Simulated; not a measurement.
# O4H8, r2SCAN: a self-consistent calculation at fixed positions

Program: an electronic-structure code (development build), plane waves with its own PAW datasets. The cell is a slab in vacuum. It was generated, and needn't be a real material.

## Input

Lengths are in Å, energies in eV and positions fractional. Keys for the starting density, mixing and convergence are left out.

```yaml
crystal:
  lattice:
    - [5.361801, 0.0, 0.0]
    - [-0.280677, -4.393874, 0.0]
    - [0.0, 0.0, 18.882815]
  atoms:
    - { symbol: O, position: [0.813545, 0.918277, 0.179343] }
    - { symbol: O, position: [0.315778, 0.612182, 0.027116] }
    - { symbol: O, position: [0.184741, 0.097062, 0.100183] }
    - { symbol: O, position: [0.662321, 0.404276, 0.107138] }
    - { symbol: H, position: [0.02082, 0.000305, 0.137287] }
    - { symbol: H, position: [0.489618, 0.505603, 0.070343] }
    - { symbol: H, position: [0.74816, 0.619158, 0.157747] }
    - { symbol: H, position: [0.289493, 0.876895, 0.054546] }
    - { symbol: H, position: [0.748189, 0.396957, 0.043771] }
    - { symbol: H, position: [0.260349, 0.126303, 0.163586] }
    - { symbol: H, position: [0.256311, 0.375423, 0.054268] }
    - { symbol: H, position: [0.768164, 0.156072, 0.149107] }
kpoints:
  mp_grid: { grid: [4, 4, 1], shift: [0.0, 0.5, 0.0] }
magnetization:
  spin_polarized: false
scf:
  occupations: { method: fermi_dirac }
  lower_state_search: "off"
hamiltonian:
  pseudopotentials: { kind: paw }
  xc: r2scan
basis:
  ecutwfc: 500
```

## Result

- Free energy: -2395.3794 eV per cell, -199.6150 eV per atom (its zero depends on the PAW datasets)
- Energy extrapolated to zero smearing: -2395.3794 eV per cell
- Valence electrons: 32
- k-points at the start of the run: 8
- Spin: not polarised

Electrons near each atom are the smooth valence density's integral over a sphere (radii in Å: O 0.95, H 0.66). The spheres may overlap, only waves up to 11 Å⁻¹ are summed, and the values aren't ionic charges.

| Atom | Electrons |
|---|---|
| O 1 | 5.66 |
| O 2 | 5.72 |
| O 3 | 5.71 |
| O 4 | 5.68 |
| H 5 | 0.74 |
| H 6 | 0.69 |
| H 7 | 0.52 |
| H 8 | 0.58 |
| H 9 | 0.53 |
| H 10 | 0.54 |
| H 11 | 0.68 |
| H 12 | 0.64 |

Long-wave Fourier components of the smooth valence density, as its integral over the cell times exp(-iG·r), in electrons:

| h k l | d, Å | Re | Im |
|---|---|---|---|
| 0 0 1 | 18.883 | 23.8 | -18.1 |
| 0 0 2 | 9.441 | 6.44 | -23.4 |
| 0 0 3 | 6.294 | -6.28 | -15.5 |
| 1 0 0 | 5.351 | -0.93 | -0.41 |
| 1 0 1 | 5.148 | 1.92 | -4.92 |
| 1 0 -1 | 5.148 | -6.20 | -2.29 |
| 0 0 4 | 4.721 | -7.88 | -4.62 |
| 1 0 2 | 4.655 | -2.01 | -9.46 |
| 1 0 -2 | 4.655 | -6.26 | -8.90 |
| 0 1 0 | 4.394 | 0.46 | -0.62 |
| 0 1 1 | 4.279 | -3.53 | -4.58 |
| 0 1 -1 | 4.279 | -1.27 | 3.07 |
| 1 0 3 | 4.077 | -8.61 | -7.72 |
| 1 0 -3 | 4.077 | 0.34 | -12.6 |

This state isn't known to be the ground state.
